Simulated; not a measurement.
# SbSe4Na3, PBE: a self-consistent calculation at fixed positions

Program: an electronic-structure code (development build), plane waves with its own PAW datasets. The cell is a slab in vacuum. It was generated, and needn't be a real material.

## Input

Lengths are in Å, energies in eV and positions fractional. Keys for the starting density, mixing and convergence are left out.

```yaml
crystal:
  lattice:
    - [6.264514, 0.0, 0.0]
    - [-2.006559, 6.251106, 0.0]
    - [0.0, 0.0, 15.545509]
  atoms:
    - { symbol: Sb, position: [0.919924, 0.918124, 0.065525] }
    - { symbol: Se, position: [0.098504, 0.107286, 0.19033] }
    - { symbol: Se, position: [0.909729, 0.529041, 0.066206] }
    - { symbol: Se, position: [0.514015, 0.917275, 0.06324] }
    - { symbol: Se, position: [0.6048, 0.618191, 0.268629] }
    - { symbol: Na, position: [0.168487, 0.683827, 0.229982] }
    - { symbol: Na, position: [0.40857, 0.402603, 0.06152] }
    - { symbol: Na, position: [0.672447, 0.184099, 0.230314] }
kpoints:
  mp_grid: { grid: [3, 3, 1], shift: [0.5, 0.0, 0.0] }
magnetization:
  spin_polarized: false
scf:
  occupations: { method: fermi_dirac }
  lower_state_search: "off"
hamiltonian:
  pseudopotentials: { kind: paw }
  xc: pbe
basis:
  ecutwfc: 420
```

## Result

- Free energy: -32823.1744 eV per cell, -4102.8968 eV per atom (its zero depends on the PAW datasets)
- Energy extrapolated to zero smearing: -32823.0457 eV per cell
- Valence electrons: 106
- k-points at the start of the run: 5
- Spin: not polarised

Electrons near each atom are the smooth valence density's integral over a sphere (radii in Å: Sb 1.40, Se 1.40, Na 1.40). The spheres may overlap, only waves up to 11 Å⁻¹ are summed, and the values aren't ionic charges.

| Atom | Electrons |
|---|---|
| Sb 1 | 13.16 |
| Se 2 | 15.06 |
| Se 3 | 14.92 |
| Se 4 | 14.91 |
| Se 5 | 14.75 |
| Na 6 | 8.19 |
| Na 7 | 8.15 |
| Na 8 | 8.17 |

Long-wave Fourier components of the smooth valence density, as its integral over the cell times exp(-iG·r), in electrons:

| h k l | d, Å | Re | Im |
|---|---|---|---|
| 0 0 1 | 15.546 | 56.6 | -69.4 |
| 0 0 2 | 7.773 | -6.05 | -48.5 |
| 0 1 0 | 6.251 | 3.45 | 12.4 |
| 1 0 0 | 5.965 | 2.61 | 11.4 |
| 0 1 1 | 5.800 | 13.8 | 5.15 |
| 0 1 -1 | 5.800 | 2.01 | 6.82 |
| 1 0 1 | 5.569 | 12.7 | 4.74 |
| 1 0 -1 | 5.569 | 1.88 | 6.49 |
| 0 0 3 | 5.182 | 3.01 | -11.0 |
| 1 -1 0 | 5.178 | 10.6 | -1.34 |
| 1 -1 1 | 4.912 | -0.60 | -12.2 |
| 1 -1 -1 | 4.912 | 0.09 | 8.73 |
| 0 1 2 | 4.871 | 3.62 | -6.77 |
| 0 1 -2 | 4.871 | 3.97 | 15.7 |

This state isn't known to be the ground state.
